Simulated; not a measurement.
# HSnGaCa, PBE: a self-consistent calculation at fixed positions

Program: an electronic-structure code (development build), plane waves with its own PAW datasets. The cell is strained, with displaced atoms. It was generated, and needn't be a real material.

## Input

Lengths are in Å, energies in eV and positions fractional. Keys for the starting density, mixing and convergence are left out.

```yaml
crystal:
  lattice:
    - [2.221552, 3.83657, -0.028028]
    - [-2.200723, 3.824545, -0.030991]
    - [0.003356, -0.038603, 5.037035]
  atoms:
    - { symbol: H, position: [0.663407, 0.673658, 0.965173] }
    - { symbol: Sn, position: [0.348511, 0.326422, 0.44788] }
    - { symbol: Ga, position: [0.65681, 0.683871, 0.6151] }
    - { symbol: Ca, position: [0.99491, 0.005677, 0.015234] }
kpoints:
  mp_grid: { grid: [5, 5, 4], shift: [0.0, 0.0, 0.0] }
magnetization:
  spin_polarized: false
scf:
  occupations: { method: fermi_dirac }
  lower_state_search: "off"
hamiltonian:
  pseudopotentials: { kind: paw }
  xc: pbe
basis:
  ecutwfc: 420
```

## Result

- Free energy: -11641.3634 eV per cell, -2910.3409 eV per atom (its zero depends on the PAW datasets)
- Energy extrapolated to zero smearing: -11641.3583 eV per cell
- Valence electrons: 38
- k-points at the start of the run: 51
- Spin: not polarised

Electrons near each atom are the smooth valence density's integral over a sphere (radii in Å: H 0.66, Sn 1.40, Ga 1.40, Ca 1.40). The spheres may overlap, only waves up to 11 Å⁻¹ are summed, and the values aren't ionic charges.

| Atom | Electrons |
|---|---|
| H 1 | 0.64 |
| Sn 2 | 12.37 |
| Ga 3 | 12.14 |
| Ca 4 | 8.35 |

Long-wave Fourier components of the smooth valence density, as its integral over the cell times exp(-iG·r), in electrons:

| h k l | d, Å | Re | Im |
|---|---|---|---|
| 0 0 1 | 5.037 | -10.6 | 3.22 |
| 1 0 0 | 3.839 | -5.19 | 1.39 |
| 1 1 0 | 3.830 | -3.82 | -0.54 |
| 0 1 0 | 3.821 | -2.46 | 1.09 |
| 1 1 -1 | 3.072 | 4.91 | 0.84 |
| 1 0 -1 | 3.063 | 21.0 | 3.84 |
| 0 1 -1 | 3.057 | 19.8 | 2.88 |
| 1 0 1 | 3.044 | 6.21 | -0.98 |
| 0 1 1 | 3.031 | 3.55 | -0.75 |
| 1 1 1 | 3.026 | 20.0 | -4.41 |
| 0 0 2 | 2.518 | 11.7 | -4.63 |
| 2 1 0 | 2.216 | 17.9 | -0.63 |
| 1 -1 0 | 2.211 | 17.8 | 0.76 |
| 1 2 0 | 2.206 | 17.8 | -1.39 |

This state isn't known to be the ground state.
